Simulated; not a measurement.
# F2Ti2O2Pd, PBE: a self-consistent calculation at fixed positions

Program: an electronic-structure code (development build), plane waves with its own PAW datasets. The cell is a known structure type with other elements put in, then strained and with its atoms displaced. It was generated, and needn't be a real material.

## Input

Lengths are in Å, energies in eV and positions fractional. Keys for the starting density, mixing and convergence are left out.

```yaml
crystal:
  lattice:
    - [0.005355, 3.50084, -0.000775]
    - [3.502909, 0.005355, 0.001354]
    - [1.751835, 1.754412, -5.959374]
  atoms:
    - { symbol: F, position: [0.710176, 0.226191, 0.52824] }
    - { symbol: F, position: [0.211315, 0.704695, 0.519583] }
    - { symbol: Ti, position: [0.232533, 0.361439, 0.28596], spin: 1, spin_axis: [1.0, 0.0, 0.0] }
    - { symbol: Ti, position: [0.646815, 0.649983, 0.737543], spin: 1, spin_axis: [-0.5, 0.86602, 0.0] }
    - { symbol: O, position: [0.479179, 0.982385, 0.002867] }
    - { symbol: O, position: [0.913626, 0.541699, 0.988626] }
    - { symbol: Pd, position: [0.028803, 0.954773, 0.015832], spin: 1, spin_axis: [-0.49999, -0.86603, 0.0] }
kpoints:
  mp_grid: { grid: [5, 5, 3], shift: [0.5, 0.0, 0.0] }
magnetization:
  noncollinear: true
  spin_orbit: false
scf:
  occupations: { method: fermi_dirac }
hamiltonian:
  pseudopotentials: { kind: paw }
  xc: pbe
basis:
  ecutwfc: 420
```

## Result

- Free energy: -14716.7911 eV per cell, -2102.3987 eV per atom (its zero depends on the PAW datasets)
- Energy extrapolated to zero smearing: -14716.7366 eV per cell
- Valence electrons: 68
- k-points at the start of the run: 38
- Spin: spinor wavefunctions
- Total spin moment of the cell: about (0.3, -0.1, 0.0) μB

Electrons near each atom are the smooth valence density's integral over a sphere (radii in Å: F 0.96, Ti 1.40, O 0.95, Pd 1.40). The spheres may overlap, only waves up to 11 Å⁻¹ are summed, and the values aren't ionic charges. The spin moments are the program's own, under a smooth weight round each atom that overlaps its neighbours', so an atom can show some of a neighbour's spin and they needn't add up to the total.

| Atom | Electrons | Spin moment (x, y, z), μB |
|---|---|---|
| F 1 | 6.78 | 0.01, -0.01, 0.00 |
| F 2 | 6.76 | -0.01, 0.01, 0.00 |
| Ti 3 | 11.00 | 1.16, -0.62, 0.00 |
| Ti 4 | 11.18 | -1.01, 0.54, 0.00 |
| O 5 | 6.25 | 0.00, 0.00, 0.00 |
| O 6 | 6.18 | -0.01, 0.01, 0.00 |
| Pd 7 | 20.28 | 0.02, -0.01, 0.00 |

Long-wave Fourier components of the smooth valence density, as its integral over the cell times exp(-iG·r), in electrons:

| h k l | d, Å | Re | Im |
|---|---|---|---|
| 0 0 1 | 5.960 | 10.8 | 0.89 |
| 0 1 0 | 3.361 | 1.63 | 5.47 |
| 0 1 1 | 3.360 | 2.67 | 4.87 |
| 1 0 1 | 3.359 | -2.93 | -5.68 |
| 1 0 0 | 3.358 | 7.79 | -1.96 |
| 0 0 2 | 2.980 | 16.4 | -2.94 |
| 0 1 -1 | 2.628 | 21.5 | 6.27 |
| 1 0 2 | 2.627 | 16.0 | -0.03 |
| 0 1 2 | 2.627 | 19.7 | -0.28 |
| 1 0 -1 | 2.626 | 21.8 | 6.31 |
| 1 1 1 | 2.480 | 3.95 | -2.26 |
| 1 -1 0 | 2.472 | 3.06 | -2.86 |
| 1 1 0 | 2.290 | 3.62 | 0.85 |
| 1 1 2 | 2.289 | 14.9 | -0.93 |

This state isn't known to be the ground state.
